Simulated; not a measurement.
# C2Rb2Pt, r2SCAN: a self-consistent calculation at fixed positions

Program: an electronic-structure code (development build), plane waves with its own PAW datasets. The cell is a known structure type with other elements put in, then strained and with its atoms displaced. It was generated, and needn't be a real material.

## Input

Lengths are in Å, energies in eV and positions fractional. Keys for the starting density, mixing and convergence are left out.

```yaml
crystal:
  lattice:
    - [2.653841, 4.59994, 0.001604]
    - [-2.653996, 4.600029, -0.001147]
    - [0.002715, 0.00026, 5.241562]
  atoms:
    - { symbol: C, position: [0.978548, 0.998857, 0.406209] }
    - { symbol: C, position: [0.996457, 0.005984, 0.625654] }
    - { symbol: Rb, position: [0.322759, 0.333565, 0.250921] }
    - { symbol: Rb, position: [0.659655, 0.637365, 0.687425] }
    - { symbol: Pt, position: [0.000317, 0.016811, 0.986612] }
kpoints:
  mp_grid: { grid: [4, 4, 4], shift: [0.5, 0.5, 0.0] }
magnetization:
  spin_polarized: false
scf:
  occupations: { method: fermi_dirac }
  lower_state_search: "off"
hamiltonian:
  pseudopotentials: { kind: paw }
  xc: r2scan
basis:
  ecutwfc: 500
```

## Result

- Free energy: -19595.9935 eV per cell, -3919.1987 eV per atom (its zero depends on the PAW datasets)
- Energy extrapolated to zero smearing: -19595.9935 eV per cell
- Valence electrons: 44
- k-points at the start of the run: 32
- Spin: not polarised

Electrons near each atom are the smooth valence density's integral over a sphere (radii in Å: C 1.06, Rb 1.40, Pt 1.40). The spheres may overlap, only waves up to 11 Å⁻¹ are summed, and the values aren't ionic charges.

| Atom | Electrons |
|---|---|
| C 1 | 4.51 |
| C 2 | 4.72 |
| Rb 3 | 7.48 |
| Rb 4 | 7.49 |
| Pt 5 | 17.26 |

Long-wave Fourier components of the smooth valence density, as the integral over the cell of the density times exp(-iG·r), in electrons:

| h k l | d, Å | Re | Im |
|---|---|---|---|
| 0 0 1 | 5.242 | 7.37 | 1.29 |
| 1 1 0 | 4.600 | 15.7 | -1.93 |
| 0 1 0 | 4.598 | 13.9 | -2.28 |
| 1 0 0 | 4.598 | 15.0 | 0.16 |
| 1 0 1 | 3.458 | 0.99 | -0.76 |
| 0 1 -1 | 3.458 | 16.7 | -3.63 |
| 1 1 1 | 3.458 | 17.4 | 3.01 |
| 1 1 -1 | 3.457 | -0.28 | -2.70 |
| 0 1 1 | 3.455 | 1.68 | -1.69 |
| 1 0 -1 | 3.455 | 17.2 | -3.14 |
| 1 2 0 | 2.655 | 20.0 | -0.22 |
| 2 1 0 | 2.655 | 20.2 | 0.91 |
| 1 -1 0 | 2.654 | 20.4 | 1.12 |
| 0 0 2 | 2.621 | 4.44 | -0.84 |

This state isn't known to be the ground state.
